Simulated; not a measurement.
# WCl6, LDA with spin-orbit coupling: a self-consistent calculation at fixed positions

Program: an electronic-structure code (development build), plane waves with its own PAW datasets. The cell is strained, with displaced atoms. It was generated, and needn't be a real material.

## Input

Lengths are in Å, energies in eV and positions fractional. Keys for the starting density, mixing and convergence are left out.

```yaml
crystal:
  lattice:
    - [2.90217, 5.103401, -0.190575]
    - [-3.158505, 5.251395, -0.111859]
    - [-3.144949, 1.640326, 5.466912]
  atoms:
    - { symbol: W, position: [0.988205, 0.992439, 0.030655], spin: 1, spin_axis: [-0.48259, 0.25171, 0.8389] }
    - { symbol: Cl, position: [0.404231, 0.822266, 0.262262] }
    - { symbol: Cl, position: [0.786622, 0.128361, 0.245982] }
    - { symbol: Cl, position: [0.072741, 0.519172, 0.242816] }
    - { symbol: Cl, position: [0.613455, 0.156451, 0.752305] }
    - { symbol: Cl, position: [0.214147, 0.88226, 0.760558] }
    - { symbol: Cl, position: [0.897737, 0.459913, 0.765348] }
kpoints:
  mp_grid: { grid: [4, 4, 4], shift: [0.0, 0.5, 0.5] }
magnetization:
  noncollinear: true
  spin_orbit: true
scf:
  occupations: { method: fermi_dirac }
hamiltonian:
  pseudopotentials: { kind: paw_fr }
  xc: lda
basis:
  ecutwfc: 420
```

## Result

- Free energy: -16423.1215 eV per cell, -2346.1602 eV per atom (its zero depends on the PAW datasets)
- Energy extrapolated to zero smearing: -16423.1202 eV per cell
- Valence electrons: 56
- k-points at the start of the run: 64
- Spin: spinor wavefunctions, with every site's spin moment under 0.01 μB

Electrons near each atom are the smooth valence density's integral over a sphere (radii in Å: W 1.40, Cl 1.28). The spheres may overlap, only waves up to 11 Å⁻¹ are summed, and the values aren't ionic charges.

| Atom | Electrons |
|---|---|
| W 1 | 12.84 |
| Cl 2 | 6.22 |
| Cl 3 | 6.35 |
| Cl 4 | 6.16 |
| Cl 5 | 6.24 |
| Cl 6 | 6.18 |
| Cl 7 | 6.19 |

Long-wave Fourier components of the smooth valence density, as its integral over the cell times exp(-iG·r), in electrons:

| h k l | d, Å | Re | Im |
|---|---|---|---|
| 0 0 1 | 5.469 | 11.9 | -1.93 |
| 0 1 1 | 5.071 | 13.9 | -0.83 |
| 1 1 0 | 5.013 | 13.1 | -0.38 |
| 1 0 0 | 4.809 | 13.4 | 1.93 |
| 0 1 0 | 4.488 | 12.2 | 0.01 |
| 1 0 -1 | 4.446 | 12.1 | 3.08 |
| 1 1 1 | 4.259 | 11.5 | 0.23 |
| 1 1 -1 | 3.309 | 5.66 | 1.86 |
| 0 1 2 | 3.244 | 4.75 | -2.04 |
| 1 0 1 | 3.119 | 6.85 | -0.79 |
| 1 2 1 | 3.060 | -1.85 | -1.21 |
| 1 -1 -1 | 3.027 | -4.41 | 1.41 |
| 2 1 0 | 2.931 | -1.94 | 1.19 |
| 1 0 -2 | 2.831 | 3.82 | 2.45 |

This state isn't known to be the ground state.
